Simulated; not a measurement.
# Ta2O4Ag2, a composed functional: a self-consistent calculation at fixed positions

Program: an electronic-structure code (development build), plane waves with its own PAW datasets. The cell is a known structure type with other elements put in, at an estimated volume. It was generated, and needn't be a real material.

## Input

Lengths are in Å, energies in eV and positions fractional. Keys for the starting density, mixing and convergence are left out.

```yaml
crystal:
  lattice:
    - [1.582978, 2.741797, 0.0]
    - [-1.582978, 2.741797, 0.0]
    - [0.0, 0.0, 12.912809]
  atoms:
    - { symbol: Ta, position: [0.0, 0.0, 0.0] }
    - { symbol: Ta, position: [0.0, 0.0, 0.5] }
    - { symbol: O, position: [0.3333, 0.3334, 0.0833] }
    - { symbol: O, position: [0.6666, 0.6667, 0.5833] }
    - { symbol: O, position: [0.3333, 0.3334, 0.4167] }
    - { symbol: O, position: [0.6667, 0.6667, 0.9167] }
    - { symbol: Ag, position: [0.3333, 0.3334, 0.25] }
    - { symbol: Ag, position: [0.6666, 0.6667, 0.75] }
kpoints:
  mp_grid: { grid: [4, 4, 1], shift: [0, 0, 0] }
magnetization:
  spin_polarized: false
scf:
  occupations: { method: fermi_dirac }
hamiltonian:
  pseudopotentials: { kind: paw }
  xc:
    exchange: pbe
    correlation: pbe
    exx: { coeff: 0.354, omega: 0.157 }
basis:
  ecutwfc: 420
```

## Result

The hybrid ran on the mesh above. Its free energy and density were then corrected to a 7×7×2 mesh, by adding the change that a PBE run showed between the two meshes.

- Free energy: -37324.8493 eV per cell, -4665.6062 eV per atom (its zero depends on the PAW datasets)
- Valence electrons: 88
- k-points at the start of the run: 10
- Spin: not polarised

Electrons near each atom are the smooth valence density's integral over a sphere (radii in Å: Ta 1.40, O 0.95, Ag 1.40). The spheres may overlap, only waves up to 11 Å⁻¹ are summed, and the values aren't ionic charges.

| Atom | Electrons |
|---|---|
| Ta 1 | 11.36 |
| Ta 2 | 11.36 |
| O 3 | 5.80 |
| O 4 | 5.80 |
| O 5 | 5.80 |
| O 6 | 5.80 |
| Ag 7 | 18.09 |
| Ag 8 | 18.09 |

Long-wave Fourier components of the smooth valence density, as its integral over the cell times exp(-iG·r), in electrons:

| h k l | d, Å | Re | Im |
|---|---|---|---|
| 0 0 2 | 6.456 | -1.57 | 0.00 |
| 0 0 4 | 3.228 | 31.5 | 0.00 |
| 0 1 0 | 2.742 | -8.79 | 0.01 |
| 1 0 0 | 2.742 | -8.79 | -0.01 |
| 1 1 0 | 2.742 | -8.78 | 0.00 |
| 0 1 1 | 2.682 | -27.2 | 0.01 |
| 0 1 -1 | 2.682 | 27.2 | -0.01 |
| 1 0 1 | 2.682 | -27.2 | -0.01 |
| 1 0 -1 | 2.682 | 27.2 | 0.01 |
| 1 1 1 | 2.682 | 27.2 | 0.00 |
| 1 1 -1 | 2.682 | -27.2 | 0.00 |
| 0 1 2 | 2.524 | 17.3 | 0.00 |
| 0 1 -2 | 2.524 | 17.3 | 0.00 |
| 1 0 2 | 2.524 | 17.3 | 0.00 |

This state isn't known to be the ground state.
